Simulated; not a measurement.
# FeAlF5, r2SCAN: a self-consistent calculation at fixed positions

Program: an electronic-structure code (development build), plane waves with its own PAW datasets. The cell is strained, with displaced atoms. It was generated, and needn't be a real material.

## Input

Lengths are in Å, energies in eV and positions fractional. Keys for the starting density, mixing and convergence are left out.

```yaml
crystal:
  lattice:
    - [-0.006601, 0.003696, 3.586189]
    - [3.728936, -3.112017, 1.78298]
    - [3.750446, 3.129873, -1.796765]
  atoms:
    - { symbol: Fe, position: [0.991344, 0.999299, 0.001822] }
    - { symbol: Al, position: [0.003958, 0.494067, 0.498826] }
    - { symbol: F, position: [0.984315, 0.747022, 0.743129] }
    - { symbol: F, position: [0.997617, 0.258456, 0.250422] }
    - { symbol: F, position: [0.503943, 0.498398, 0.499352] }
    - { symbol: F, position: [0.712753, 0.791696, 0.212452] }
    - { symbol: F, position: [0.291998, 0.209108, 0.787582] }
kpoints:
  mp_grid: { grid: [6, 4, 4], shift: [0.5, 0.0, 0.5] }
magnetization:
  spin_polarized: true
scf:
  occupations: { method: fermi_dirac }
hamiltonian:
  pseudopotentials: { kind: paw }
  xc: r2scan
total_charge: 1
basis:
  ecutwfc: 500
```

## Result

- Free energy: -9087.6179 eV per cell, -1298.2311 eV per atom (its zero depends on the PAW datasets)
- Energy extrapolated to zero smearing: -9087.6179 eV per cell
- Valence electrons: 53
- k-points at the start of the run: 48
- Spin: collinear
- Total spin moment of the cell: about 5.0 μB

Electrons near each atom are the smooth valence density's integral over a sphere (radii in Å: Fe 1.40, Al 1.40, F 0.96). The spheres may overlap, only waves up to 11 Å⁻¹ are summed, and the values aren't ionic charges. The spin moments are the program's own, from other spheres that don't overlap.

| Atom | Electrons | Spin moment, μB |
|---|---|---|
| Fe 1 | 14.85 | 4.06 |
| Al 2 | 4.40 | 0.00 |
| F 3 | 6.74 | 0.14 |
| F 4 | 6.76 | 0.13 |
| F 5 | 6.83 | 0.01 |
| F 6 | 6.74 | 0.11 |
| F 7 | 6.75 | 0.10 |

Long-wave Fourier components of the smooth valence density, as its integral over the cell times exp(-iG·r), in electrons:

| h k l | d, Å | Re | Im |
|---|---|---|---|
| 0 0 1 | 4.805 | 8.19 | -0.18 |
| 0 1 0 | 4.783 | 8.31 | -0.05 |
| 0 1 1 | 3.740 | 18.7 | -0.03 |
| 1 0 -1 | 3.238 | 5.41 | 0.79 |
| 1 1 0 | 3.229 | 4.32 | 0.75 |
| 0 1 -1 | 3.123 | 18.6 | -0.17 |
| 1 0 0 | 3.113 | 14.3 | 1.42 |
| 1 1 -1 | 3.107 | 14.3 | 1.16 |
| 0 0 2 | 2.403 | -3.43 | -0.56 |
| 1 0 -2 | 2.397 | -6.67 | 0.78 |
| 1 -1 -1 | 2.393 | -7.09 | 0.29 |
| 1 1 1 | 2.391 | -6.60 | -0.01 |
| 0 2 0 | 2.391 | -3.19 | 0.56 |
| 1 2 0 | 2.383 | -7.00 | 0.49 |

This state isn't known to be the ground state.
